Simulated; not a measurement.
# Al2O4H2, r2SCAN: a self-consistent calculation at fixed positions

Program: an electronic-structure code (development build), plane waves with its own PAW datasets. The cell matches entry 1544547 of the Crystallography Open Database, at 0.994 times its volume per atom.

## Input

Lengths are in Å, energies in eV and positions fractional. Keys for the starting density, mixing and convergence are left out.

```yaml
crystal:
  lattice:
    - [4.703664, 0.0, 0.0]
    - [0.0, 4.216277, 0.0]
    - [0.0, 0.0, 2.826738]
  atoms:
    - { symbol: Al, position: [0.0, 0.2749, 0.0] }
    - { symbol: Al, position: [0.5, 0.7251, 0.5] }
    - { symbol: O, position: [0.344, 0.4987, 0.0] }
    - { symbol: O, position: [0.844, 0.5013, 0.5] }
    - { symbol: O, position: [0.647, 0.9992, 0.0] }
    - { symbol: O, position: [0.147, 0.0008, 0.5] }
    - { symbol: H, position: [0.5166, 0.1998, 0.0] }
    - { symbol: H, position: [0.0166, 0.8002, 0.5] }
kpoints:
  mp_grid: { grid: [4, 4, 6], shift: [0.0, 0.0, 0.0] }
magnetization:
  spin_polarized: false
scf:
  occupations: { method: fermi_dirac }
  lower_state_search: "off"
hamiltonian:
  pseudopotentials: { kind: paw }
  xc: r2scan
basis:
  ecutwfc: 500
```

## Result

- Free energy: -3396.4043 eV per cell, -424.5505 eV per atom (its zero depends on the PAW datasets)
- Energy extrapolated to zero smearing: -3396.4043 eV per cell
- Valence electrons: 32
- k-points at the start of the run: 36
- Spin: not polarised

Electrons near each atom are the smooth valence density's integral over a sphere (radii in Å: Al 1.40, O 0.95, H 0.66). The spheres may overlap, only waves up to 11 Å⁻¹ are summed, and the values aren't ionic charges.

| Atom | Electrons |
|---|---|
| Al 1 | 3.78 |
| Al 2 | 3.78 |
| O 3 | 5.95 |
| O 4 | 5.95 |
| O 5 | 5.99 |
| O 6 | 5.99 |
| H 7 | 0.93 |
| H 8 | 0.93 |

Long-wave Fourier components of the smooth valence density, as its integral over the cell times exp(-iG·r), in electrons:

| h k l | d, Å | Re | Im |
|---|---|---|---|
| 0 1 0 | 4.216 | -0.05 | 0.00 |
| 1 1 0 | 3.140 | 0.03 | -0.02 |
| 1 -1 0 | 3.140 | -0.03 | 0.02 |
| 1 0 1 | 2.423 | -9.61 | -0.26 |
| 1 0 -1 | 2.423 | -9.61 | -0.26 |
| 2 0 0 | 2.352 | -3.97 | -0.41 |
| 0 1 1 | 2.348 | 0.00 | -0.89 |
| 0 1 -1 | 2.348 | 0.00 | -0.89 |
| 0 2 0 | 2.108 | 12.9 | 0.00 |
| 1 1 1 | 2.101 | -0.51 | 10.8 |
| 1 1 -1 | 2.101 | -0.51 | 10.8 |
| 1 -1 1 | 2.101 | -0.51 | 10.8 |
| 1 -1 -1 | 2.101 | -0.51 | 10.8 |
| 2 1 0 | 2.054 | 0.91 | -12.2 |

This state isn't known to be the ground state.
